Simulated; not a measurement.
# SbCl2Mg, PBE: a self-consistent calculation at fixed positions

Program: an electronic-structure code (development build), plane waves with its own PAW datasets. The cell is a known structure type with other elements put in, then strained and with its atoms displaced. It was generated, and needn't be a real material.

## Input

Lengths are in Å, energies in eV and positions fractional. Keys for the starting density, mixing and convergence are left out.

```yaml
crystal:
  lattice:
    - [-0.042377, 3.511746, 3.518729]
    - [3.512873, -0.03892, 3.515272]
    - [3.493164, 3.488579, -0.01921]
  atoms:
    - { symbol: Sb, position: [0.554616, 0.488824, 0.395114] }
    - { symbol: Cl, position: [0.313186, 0.192274, 0.240067] }
    - { symbol: Cl, position: [0.737442, 0.743223, 0.721472] }
    - { symbol: Mg, position: [0.003272, 0.993766, 0.005274] }
kpoints:
  mp_grid: { grid: [5, 5, 5], shift: [0.5, 0.5, 0.5] }
magnetization:
  spin_polarized: false
scf:
  occupations: { method: fermi_dirac }
  lower_state_search: "off"
hamiltonian:
  pseudopotentials: { kind: paw }
  xc: pbe
basis:
  ecutwfc: 420
```

## Result

- Free energy: -10567.9735 eV per cell, -2641.9934 eV per atom (its zero depends on the PAW datasets)
- Energy extrapolated to zero smearing: -10567.9324 eV per cell
- Valence electrons: 39
- k-points at the start of the run: 63
- Spin: not polarised

Electrons near each atom are the smooth valence density's integral over a sphere (radii in Å: Sb 1.40, Cl 1.28, Mg 1.40). The spheres may overlap, only waves up to 11 Å⁻¹ are summed, and the values aren't ionic charges.

| Atom | Electrons |
|---|---|
| Sb 1 | 12.94 |
| Cl 2 | 6.20 |
| Cl 3 | 6.20 |
| Mg 4 | 8.65 |

Long-wave Fourier components of the smooth valence density, as its integral over the cell times exp(-iG·r), in electrons:

| h k l | d, Å | Re | Im |
|---|---|---|---|
| 1 0 0 | 4.095 | -4.58 | 3.88 |
| 0 1 0 | 4.090 | -1.52 | -0.14 |
| 0 0 1 | 4.059 | -1.29 | -7.09 |
| 1 1 1 | 4.030 | -0.92 | -4.05 |
| 1 1 0 | 3.526 | 8.62 | -2.87 |
| 0 1 1 | 3.524 | 6.88 | 3.91 |
| 1 0 1 | 3.519 | 8.82 | 2.95 |
| 1 -1 0 | 2.512 | 17.7 | -5.04 |
| 1 0 -1 | 2.501 | 15.3 | -7.48 |
| 0 1 -1 | 2.497 | 17.7 | -3.26 |
| 2 1 1 | 2.485 | 18.5 | 0.09 |
| 1 2 1 | 2.485 | 17.9 | 5.25 |
| 1 1 2 | 2.468 | 14.9 | 7.44 |
| 1 -1 -1 | 2.138 | 3.97 | 4.80 |

This state isn't known to be the ground state.
